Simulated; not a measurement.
# Rb2K2S2, PBE: a self-consistent calculation at fixed positions

Program: an electronic-structure code (development build), plane waves with its own PAW datasets. The cell is a known structure type with other elements put in, at an estimated volume. It was generated, and needn't be a real material.

## Input

Lengths are in Å, energies in eV and positions fractional. Keys for the starting density, mixing and convergence are left out.

```yaml
crystal:
  lattice:
    - [5.00183, 0.0, 0.0]
    - [0.0, 5.00183, 0.0]
    - [0.0, 0.0, 8.051285]
  atoms:
    - { symbol: Rb, position: [0.0, 0.5, 0.6493] }
    - { symbol: Rb, position: [0.5, 0.0, 0.3507] }
    - { symbol: K, position: [0.0, 0.0, 0.0] }
    - { symbol: K, position: [0.5, 0.5, 0.0] }
    - { symbol: S, position: [0.0, 0.5, 0.2056] }
    - { symbol: S, position: [0.5, 0.0, 0.7944] }
kpoints:
  mp_grid: { grid: [4, 4, 3], shift: [0.0, 0.0, 0.5] }
magnetization:
  spin_polarized: false
scf:
  occupations: { method: fermi_dirac, width: 0.0378 }
  lower_state_search: "off"
hamiltonian:
  pseudopotentials: { kind: paw }
  xc: pbe
basis:
  ecutwfc: 420
```

## Result

- Free energy: -11420.1877 eV per cell, -1903.3646 eV per atom (its zero depends on the PAW datasets)
- Energy extrapolated to zero smearing: -11420.1877 eV per cell
- Valence electrons: 48
- k-points at the start of the run: 12
- Spin: not polarised

Electrons near each atom are the smooth valence density's integral over a sphere (radii in Å: Rb 1.40, K 1.40, S 1.32). The spheres may overlap, only waves up to 11 Å⁻¹ are summed, and the values aren't ionic charges.

| Atom | Electrons |
|---|---|
| Rb 1 | 7.44 |
| Rb 2 | 7.44 |
| K 3 | 7.93 |
| K 4 | 7.93 |
| S 5 | 5.26 |
| S 6 | 5.26 |

Long-wave Fourier components of the smooth valence density, as the integral over the cell of the density times exp(-iG·r), in electrons:

| h k l | d, Å | Re | Im |
|---|---|---|---|
| 0 0 1 | 8.051 | 10.0 | 0.00 |
| 0 1 1 | 4.249 | 0.00 | -1.10 |
| 0 1 -1 | 4.249 | 0.00 | 1.10 |
| 1 0 1 | 4.249 | 0.00 | 1.10 |
| 1 0 -1 | 4.249 | 0.00 | -1.10 |
| 0 0 2 | 4.026 | 2.16 | 0.00 |
| 1 1 0 | 3.537 | -5.44 | 0.00 |
| 1 -1 0 | 3.537 | -5.44 | 0.00 |
| 1 1 1 | 3.238 | 14.6 | 0.00 |
| 1 1 -1 | 3.238 | 14.6 | 0.00 |
| 1 -1 1 | 3.238 | 14.6 | 0.00 |
| 1 -1 -1 | 3.238 | 14.6 | 0.00 |
| 0 1 2 | 3.136 | 0.00 | 11.5 |
| 0 1 -2 | 3.136 | 0.00 | -11.5 |

This state isn't known to be the ground state.
